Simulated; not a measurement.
# Na3SO4F, PBE: a self-consistent calculation at fixed positions

Program: an electronic-structure code (development build), plane waves with its own PAW datasets. The cell matches entry 9000296 of the Crystallography Open Database, at 0.988 times its volume per atom.

## Input

Lengths are in Å, energies in eV and positions fractional. Keys for the starting density, mixing and convergence are left out.

```yaml
crystal:
  lattice:
    - [4.825997, 0.0, 0.0]
    - [-0.151592, 4.823617, 0.0]
    - [-0.151592, -0.156432, 4.821077]
  atoms:
    - { symbol: Na, position: [0.5, 0.5, 0.0] }
    - { symbol: Na, position: [0.0, 0.5, 0.5] }
    - { symbol: Na, position: [0.5, 0.0, 0.5] }
    - { symbol: S, position: [0.496, 0.496, 0.496] }
    - { symbol: O, position: [0.315, 0.315, 0.315] }
    - { symbol: O, position: [0.671, 0.671, 0.325] }
    - { symbol: O, position: [0.325, 0.671, 0.671] }
    - { symbol: O, position: [0.671, 0.325, 0.671] }
    - { symbol: F, position: [0.0, 0.0, 0.0] }
kpoints:
  mp_grid: { grid: [4, 4, 4], shift: [0.5, 0.5, 0.5] }
magnetization:
  spin_polarized: false
scf:
  occupations: { method: fermi_dirac }
  lower_state_search: "off"
hamiltonian:
  pseudopotentials: { kind: paw }
  xc: pbe
basis:
  ecutwfc: 420
```

## Result

- Free energy: -8436.7143 eV per cell, -937.4127 eV per atom (its zero depends on the PAW datasets)
- Energy extrapolated to zero smearing: -8436.7143 eV per cell
- Valence electrons: 64
- k-points at the start of the run: 10
- Spin: not polarised

Electrons near each atom are the smooth valence density's integral over a sphere (radii in Å: Na 1.40, S 1.32, O 0.95, F 0.96). The spheres may overlap, only waves up to 11 Å⁻¹ are summed, and the values aren't ionic charges.

| Atom | Electrons |
|---|---|
| Na 1 | 9.49 |
| Na 2 | 9.49 |
| Na 3 | 9.49 |
| S 4 | 10.77 |
| O 5 | 6.05 |
| O 6 | 6.07 |
| O 7 | 6.07 |
| O 8 | 6.07 |
| F 9 | 6.63 |

Long-wave Fourier components of the smooth valence density, as the integral over the cell of the density times exp(-iG·r), in electrons:

| h k l | d, Å | Re | Im |
|---|---|---|---|
| 0 0 1 | 4.821 | -14.8 | -0.36 |
| 0 1 0 | 4.821 | -14.8 | -0.36 |
| 1 0 0 | 4.821 | -14.8 | -0.36 |
| 0 1 -1 | 3.466 | 6.11 | 0.00 |
| 1 0 -1 | 3.466 | 6.11 | 0.00 |
| 1 -1 0 | 3.466 | 6.11 | 0.00 |
| 1 0 1 | 3.355 | 5.44 | -0.13 |
| 1 1 0 | 3.355 | 5.44 | -0.13 |
| 0 1 1 | 3.355 | 5.44 | -0.13 |
| 1 1 -1 | 2.814 | 21.5 | -12.3 |
| 1 -1 1 | 2.814 | 21.5 | -12.3 |
| 1 -1 -1 | 2.814 | 21.5 | 12.3 |
| 1 1 1 | 2.697 | 20.2 | 12.2 |
| 0 0 2 | 2.410 | 15.4 | -0.43 |

This state isn't known to be the ground state.
